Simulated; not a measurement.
# EuIrRe4Si2, PBE: a self-consistent calculation at fixed positions

Program: an electronic-structure code (development build), plane waves with its own PAW datasets. The cell is a known structure type with other elements put in, then strained and with its atoms displaced. It was generated, and needn't be a real material.

## Input

Lengths are in Å, energies in eV and positions fractional. Keys for the starting density, mixing and convergence are left out.

```yaml
crystal:
  lattice:
    - [4.396321, -0.036165, 0.009561]
    - [-0.036165, 4.258933, 0.034924]
    - [0.01885, 0.068858, 8.444225]
  atoms:
    - { symbol: Eu, position: [0.018867, 0.988429, 0.512605] }
    - { symbol: Ir, position: [0.971085, 0.065288, 0.991263] }
    - { symbol: Re, position: [0.01738, 0.512405, 0.161719] }
    - { symbol: Re, position: [0.482507, 0.038993, 0.176291] }
    - { symbol: Re, position: [0.031151, 0.507003, 0.826033] }
    - { symbol: Re, position: [0.500477, 0.98576, 0.828506] }
    - { symbol: Si, position: [0.488517, 0.482922, 0.387207] }
    - { symbol: Si, position: [0.484161, 0.527819, 0.637968] }
kpoints:
  mp_grid: { grid: [4, 4, 2], shift: [0.5, 0.0, 0.5] }
magnetization:
  spin_polarized: false
scf:
  occupations: { method: fermi_dirac }
  lower_state_search: "off"
hamiltonian:
  pseudopotentials: { kind: paw }
  xc: pbe
basis:
  ecutwfc: 420
```

## Result

- Free energy: -65435.2259 eV per cell, -8179.4032 eV per atom (its zero depends on the PAW datasets)
- Energy extrapolated to zero smearing: -65434.7028 eV per cell
- Valence electrons: 102
- k-points at the start of the run: 16
- Spin: not polarised

Electrons near each atom are the smooth valence density's integral over a sphere (radii in Å: Eu 1.40, Ir 1.40, Re 1.40, Si 1.40). The spheres may overlap, only waves up to 11 Å⁻¹ are summed, and the values aren't ionic charges.

| Atom | Electrons |
|---|---|
| Eu 1 | 14.70 |
| Ir 2 | 16.49 |
| Re 3 | 13.46 |
| Re 4 | 13.37 |
| Re 5 | 13.65 |
| Re 6 | 13.51 |
| Si 7 | 3.50 |
| Si 8 | 3.71 |

Long-wave Fourier components of the smooth valence density, as its integral over the cell times exp(-iG·r), in electrons:

| h k l | d, Å | Re | Im |
|---|---|---|---|
| 0 0 1 | 8.443 | 21.7 | 2.82 |
| 1 0 0 | 4.396 | 20.6 | -4.14 |
| 0 1 0 | 4.258 | 19.5 | -4.41 |
| 0 0 2 | 4.222 | 1.14 | -1.03 |
| 1 0 1 | 3.906 | 3.43 | 3.54 |
| 1 0 -1 | 3.892 | 3.74 | 0.08 |
| 0 1 1 | 3.827 | -1.73 | -4.77 |
| 0 1 -1 | 3.777 | 4.10 | -6.71 |
| 1 -1 0 | 3.084 | -12.6 | 3.56 |
| 1 0 2 | 3.052 | 19.8 | 1.05 |
| 1 0 -2 | 3.038 | 21.1 | 4.07 |
| 1 1 0 | 3.033 | -10.9 | 1.30 |
| 0 1 2 | 3.023 | 16.5 | -2.43 |
| 0 1 -2 | 2.974 | 18.4 | -3.52 |

This state isn't known to be the ground state.
